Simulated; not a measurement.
# B2N3Dy3Na2, r2SCAN: a self-consistent calculation at fixed positions

Program: an electronic-structure code (development build), plane waves with its own PAW datasets. The cell is a known structure type with other elements put in, at an estimated volume. It was generated, and needn't be a real material.

## Input

Lengths are in Å, energies in eV and positions fractional. Keys for the starting density, mixing and convergence are left out.

```yaml
crystal:
  lattice:
    - [0.0, 3.66655671, 0.0]
    - [3.66655671, 0.0, 0.0]
    - [1.83327836, 1.83327836, -10.38176954]
  atoms:
    - { symbol: B, position: [0.19767, 0.19767, 0.60466] }
    - { symbol: B, position: [0.80233, 0.80233, 0.39534] }
    - { symbol: "N", position: [0.11431, 0.11431, 0.77138] }
    - { symbol: "N", position: [0.88569, 0.88569, 0.22862] }
    - { symbol: Dy, position: [0.37306, 0.37306, 0.25388], spin: 5.0 }
    - { symbol: Dy, position: [0.62694, 0.62694, 0.74612], spin: 5.0 }
    - { symbol: "N", position: [0.5, 0.5, 0.0] }
    - { symbol: Dy, position: [0.0, 0.0, 0.0], spin: 5.0 }
    - { symbol: Na, position: [0.25, 0.75, 0.5] }
    - { symbol: Na, position: [0.75, 0.25, 0.5] }
kpoints:
  mp_grid: { grid: [5, 5, 2], shift: [0.5, 0.5, 0.0] }
magnetization:
  spin_polarized: true
scf:
  occupations: { method: methfessel_paxton, width: 0.0553 }
hamiltonian:
  pseudopotentials: { kind: paw }
  xc: r2scan
basis:
  ecutwfc: 500
```

## Result

- Free energy: -36299.5653 eV per cell, -3629.9565 eV per atom (its zero depends on the PAW datasets)
- Energy extrapolated to zero smearing: -36299.5649 eV per cell
- Valence electrons: 99
- k-points at the start of the run: 26 (the crystal's symmetry wasn't imposed)
- Spin: collinear
- Total spin moment of the cell: about 13.5 μB

Electrons near each atom are the smooth valence density's integral over a sphere (radii in Å: B 1.15, N 1.02, Dy 1.40, Na 1.40). The spheres may overlap, only waves up to 11 Å⁻¹ are summed, and the values aren't ionic charges. The spin moments are the program's own, from other spheres that don't overlap.

| Atom | Electrons | Spin moment, μB |
|---|---|---|
| B 1 | 2.85 | -0.09 |
| B 2 | 2.85 | -0.09 |
| N 3 | 4.81 | -0.07 |
| N 4 | 4.81 | -0.07 |
| Dy 5 | 17.76 | 4.71 |
| Dy 6 | 17.76 | 4.71 |
| N 7 | 4.69 | -0.08 |
| Dy 8 | 17.73 | 4.89 |
| Na 9 | 9.32 | -0.02 |
| Na 10 | 9.32 | -0.02 |

Long-wave Fourier components of the smooth valence density, as its integral over the cell times exp(-iG·r), in electrons:

| h k l | d, Å | Re | Im |
|---|---|---|---|
| 0 0 1 | 10.382 | 2.45 | 0.00 |
| 0 0 2 | 5.191 | -3.39 | 0.00 |
| 0 1 1 | 3.611 | -2.61 | 0.00 |
| 1 0 1 | 3.611 | -2.62 | 0.00 |
| 0 1 0 | 3.611 | -2.61 | 0.00 |
| 1 0 0 | 3.611 | -2.61 | 0.00 |
| 0 0 3 | 3.461 | 3.62 | 0.00 |
| 0 1 2 | 3.240 | 22.3 | 0.00 |
| 1 0 2 | 3.240 | 22.2 | 0.00 |
| 0 1 -1 | 3.240 | 22.2 | 0.00 |
| 1 0 -1 | 3.240 | 22.2 | 0.00 |
| 0 1 3 | 2.748 | 20.8 | 0.00 |
| 1 0 3 | 2.748 | 20.8 | 0.00 |
| 0 1 -2 | 2.748 | 20.8 | 0.00 |

This state isn't known to be the ground state. An open f shell has many self-consistent states, and a run often ends in a higher one.
